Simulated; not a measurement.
# S6P2Ag2, r2SCAN: a self-consistent calculation at fixed positions

Program: an electronic-structure code (development build), plane waves with its own PAW datasets. The cell is disordered. It was generated, and needn't be a real material.

## Input

Lengths are in Å, energies in eV and positions fractional. Keys for the starting density, mixing and convergence are left out.

```yaml
crystal:
  lattice:
    - [6.390568, -1.402215, 0.278307]
    - [0.19946, 6.1835, 0.176705]
    - [-0.822386, -0.175413, 5.90924]
  atoms:
    - { symbol: S, position: [0.769522, 0.870664, 0.666355] }
    - { symbol: S, position: [0.046629, 0.036037, 0.065177] }
    - { symbol: P, position: [0.087124, 0.168037, 0.517082] }
    - { symbol: P, position: [0.425947, 0.972748, 0.332431] }
    - { symbol: S, position: [0.531226, 0.702665, 0.995839] }
    - { symbol: S, position: [0.872503, 0.484443, 0.84723] }
    - { symbol: S, position: [0.257872, 0.525726, 0.288582] }
    - { symbol: S, position: [0.173977, 0.762764, 0.648262] }
    - { symbol: Ag, position: [0.739421, 0.409004, 0.324585] }
    - { symbol: Ag, position: [0.464237, 0.164584, 0.860472] }
kpoints:
  mp_grid: { grid: [3, 3, 3], shift: [0.0, 0.0, 0.0] }
magnetization:
  spin_polarized: false
scf:
  occupations: { method: fermi_dirac }
  lower_state_search: "off"
hamiltonian:
  pseudopotentials: { kind: paw }
  xc: r2scan
basis:
  ecutwfc: 500
```

## Result

- Free energy: -22151.0110 eV per cell, -2215.1011 eV per atom (its zero depends on the PAW datasets)
- Energy extrapolated to zero smearing: -22150.8817 eV per cell
- Valence electrons: 84
- k-points at the start of the run: 14
- Spin: not polarised

Electrons near each atom are the smooth valence density's integral over a sphere (radii in Å: S 1.32, P 1.39, Ag 1.40). The spheres may overlap, only waves up to 11 Å⁻¹ are summed, and the values aren't ionic charges.

| Atom | Electrons |
|---|---|
| S 1 | 4.91 |
| S 2 | 4.88 |
| P 3 | 3.85 |
| P 4 | 3.81 |
| S 5 | 4.92 |
| S 6 | 4.90 |
| S 7 | 4.91 |
| S 8 | 4.90 |
| Ag 9 | 17.72 |
| Ag 10 | 17.75 |

Long-wave Fourier components of the smooth valence density, as the integral over the cell of the density times exp(-iG·r), in electrons:

| h k l | d, Å | Re | Im |
|---|---|---|---|
| 1 0 0 | 6.415 | -12.0 | 8.21 |
| 0 1 0 | 6.085 | -2.63 | -14.1 |
| 0 0 1 | 5.945 | 3.27 | 0.54 |
| 1 -1 0 | 4.882 | -10.5 | -23.3 |
| 1 0 -1 | 4.567 | -18.6 | 0.86 |
| 0 1 -1 | 4.299 | 9.18 | -20.3 |
| 0 1 1 | 4.207 | 5.94 | 13.0 |
| 1 0 1 | 4.180 | -1.95 | -10.1 |
| 1 1 0 | 4.060 | -0.49 | -6.01 |
| 1 -1 -1 | 3.869 | -0.17 | -5.16 |
| 1 -1 1 | 3.683 | 6.09 | -1.19 |
| 1 1 -1 | 3.469 | 8.83 | 21.4 |
| 1 1 1 | 3.248 | -24.3 | -9.71 |
| 2 0 0 | 3.207 | -1.55 | 2.71 |

This state isn't known to be the ground state.
